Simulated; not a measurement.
# Ta2P2, PBE: a self-consistent calculation at fixed positions

Program: an electronic-structure code (development build), plane waves with its own PAW datasets. The cell matches entry 9008974 of the Crystallography Open Database, at 0.978 times its volume per atom.

## Input

Lengths are in Å, energies in eV and positions fractional. Keys for the starting density, mixing and convergence are left out.

```yaml
crystal:
  lattice:
    - [0.0, 3.305645, 0.0]
    - [3.305645, 0.0, 0.0]
    - [1.652823, 1.652823, -5.653348]
  atoms:
    - { symbol: Ta, position: [0.0, 0.0, 0.0] }
    - { symbol: Ta, position: [0.75, 0.25, 0.5] }
    - { symbol: P, position: [0.5, 0.5, 0.0] }
    - { symbol: P, position: [0.25, 0.75, 0.5] }
kpoints:
  mp_grid: { grid: [6, 6, 3], shift: [0.0, 0.0, 0.5] }
magnetization:
  spin_polarized: false
scf:
  occupations: { method: fermi_dirac }
  lower_state_search: "off"
hamiltonian:
  pseudopotentials: { kind: paw }
  xc: pbe
basis:
  ecutwfc: 420
```

## Result

- Free energy: -21376.0721 eV per cell, -5344.0180 eV per atom (its zero depends on the PAW datasets)
- Energy extrapolated to zero smearing: -21376.0479 eV per cell
- Valence electrons: 36
- k-points at the start of the run: 34
- Spin: not polarised

Electrons near each atom are the smooth valence density's integral over a sphere (radii in Å: Ta 1.40, P 1.39). The spheres may overlap, only waves up to 11 Å⁻¹ are summed, and the values aren't ionic charges.

| Atom | Electrons |
|---|---|
| Ta 1 | 11.64 |
| Ta 2 | 11.64 |
| P 3 | 5.31 |
| P 4 | 5.31 |

Long-wave Fourier components of the smooth valence density, as its integral over the cell times exp(-iG·r), in electrons:

| h k l | d, Å | Re | Im |
|---|---|---|---|
| 0 1 0 | 3.173 | 5.02 | -5.02 |
| 0 1 1 | 3.173 | 5.02 | 5.02 |
| 1 0 0 | 3.173 | 5.02 | 5.02 |
| 1 0 1 | 3.173 | 5.02 | -5.02 |
| 0 0 2 | 2.827 | 15.4 | 0.00 |
| 0 1 -1 | 2.485 | 4.00 | 4.00 |
| 1 0 -1 | 2.485 | 4.00 | -4.00 |
| 0 1 2 | 2.485 | 4.00 | -4.00 |
| 1 0 2 | 2.485 | 4.00 | 4.00 |
| 1 1 0 | 2.160 | 9.05 | 0.00 |
| 1 1 2 | 2.160 | 9.05 | 0.00 |
| 1 -1 1 | 2.160 | 9.06 | 0.00 |
| 1 -1 -1 | 2.160 | 9.06 | 0.00 |
| 0 1 -2 | 1.866 | 2.76 | -2.76 |

This state isn't known to be the ground state.
